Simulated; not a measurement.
# Ge4Ba4Pt4, PBE: a self-consistent calculation at fixed positions

Program: an electronic-structure code (development build), plane waves with its own PAW datasets. The cell is strained, with displaced atoms. It was generated, and needn't be a real material.

## Input

Lengths are in Å, energies in eV and positions fractional. Keys for the starting density, mixing and convergence are left out.

```yaml
crystal:
  lattice:
    - [6.81826, -0.075099, 0.02309]
    - [-0.075099, 6.699492, -0.006644]
    - [0.02309, -0.006644, 6.859721]
  atoms:
    - { symbol: Ge, position: [0.849591, 0.841884, 0.853804] }
    - { symbol: Ge, position: [0.662864, 0.153291, 0.354711] }
    - { symbol: Ge, position: [0.350792, 0.649016, 0.145652] }
    - { symbol: Ge, position: [0.141588, 0.330995, 0.653815] }
    - { symbol: Ba, position: [0.146817, 0.141515, 0.128451] }
    - { symbol: Ba, position: [0.372039, 0.85846, 0.620894] }
    - { symbol: Ba, position: [0.650658, 0.357769, 0.86451] }
    - { symbol: Ba, position: [0.867857, 0.633944, 0.358763] }
    - { symbol: Pt, position: [0.419432, 0.418267, 0.410557] }
    - { symbol: Pt, position: [0.086642, 0.5886, 0.927465] }
    - { symbol: Pt, position: [0.903383, 0.122314, 0.580286] }
    - { symbol: Pt, position: [0.599469, 0.908356, 0.089819] }
kpoints:
  mp_grid: { grid: [3, 3, 3], shift: [0.5, 0.5, 0.0] }
magnetization:
  spin_polarized: false
scf:
  occupations: { method: fermi_dirac }
  lower_state_search: "off"
hamiltonian:
  pseudopotentials: { kind: paw }
  xc: pbe
basis:
  ecutwfc: 420
```

## Result

- Free energy: -91080.1357 eV per cell, -7590.0113 eV per atom (its zero depends on the PAW datasets)
- Energy extrapolated to zero smearing: -91080.0798 eV per cell
- Valence electrons: 168
- k-points at the start of the run: 14
- Spin: not polarised

Electrons near each atom are the smooth valence density's integral over a sphere (radii in Å: Ge 1.40, Ba 1.40, Pt 1.40). The spheres may overlap, only waves up to 11 Å⁻¹ are summed, and the values aren't ionic charges.

| Atom | Electrons |
|---|---|
| Ge 1 | 13.11 |
| Ge 2 | 13.30 |
| Ge 3 | 13.25 |
| Ge 4 | 13.34 |
| Ba 5 | 7.39 |
| Ba 6 | 7.37 |
| Ba 7 | 7.41 |
| Ba 8 | 7.39 |
| Pt 9 | 17.06 |
| Pt 10 | 17.10 |
| Pt 11 | 17.30 |
| Pt 12 | 17.11 |

Long-wave Fourier components of the smooth valence density, as its integral over the cell times exp(-iG·r), in electrons:

| h k l | d, Å | Re | Im |
|---|---|---|---|
| 0 0 1 | 6.860 | 0.79 | -2.38 |
| 1 0 0 | 6.817 | 1.17 | 3.81 |
| 0 1 0 | 6.698 | -2.46 | -2.76 |
| 1 0 1 | 4.852 | 1.45 | 33.6 |
| 1 -1 0 | 4.832 | -2.63 | 38.6 |
| 1 0 -1 | 4.819 | 1.99 | -36.7 |
| 0 1 -1 | 4.797 | -3.36 | 39.0 |
| 0 1 1 | 4.788 | 2.40 | 40.2 |
| 1 1 0 | 4.726 | 0.83 | 31.4 |
| 1 -1 1 | 3.962 | -14.0 | 4.08 |
| 1 -1 -1 | 3.939 | -15.1 | -7.37 |
| 1 1 1 | 3.898 | -17.2 | -3.56 |
| 1 1 -1 | 3.885 | -24.6 | 12.9 |
| 0 0 2 | 3.430 | 11.3 | -0.51 |

This state isn't known to be the ground state.
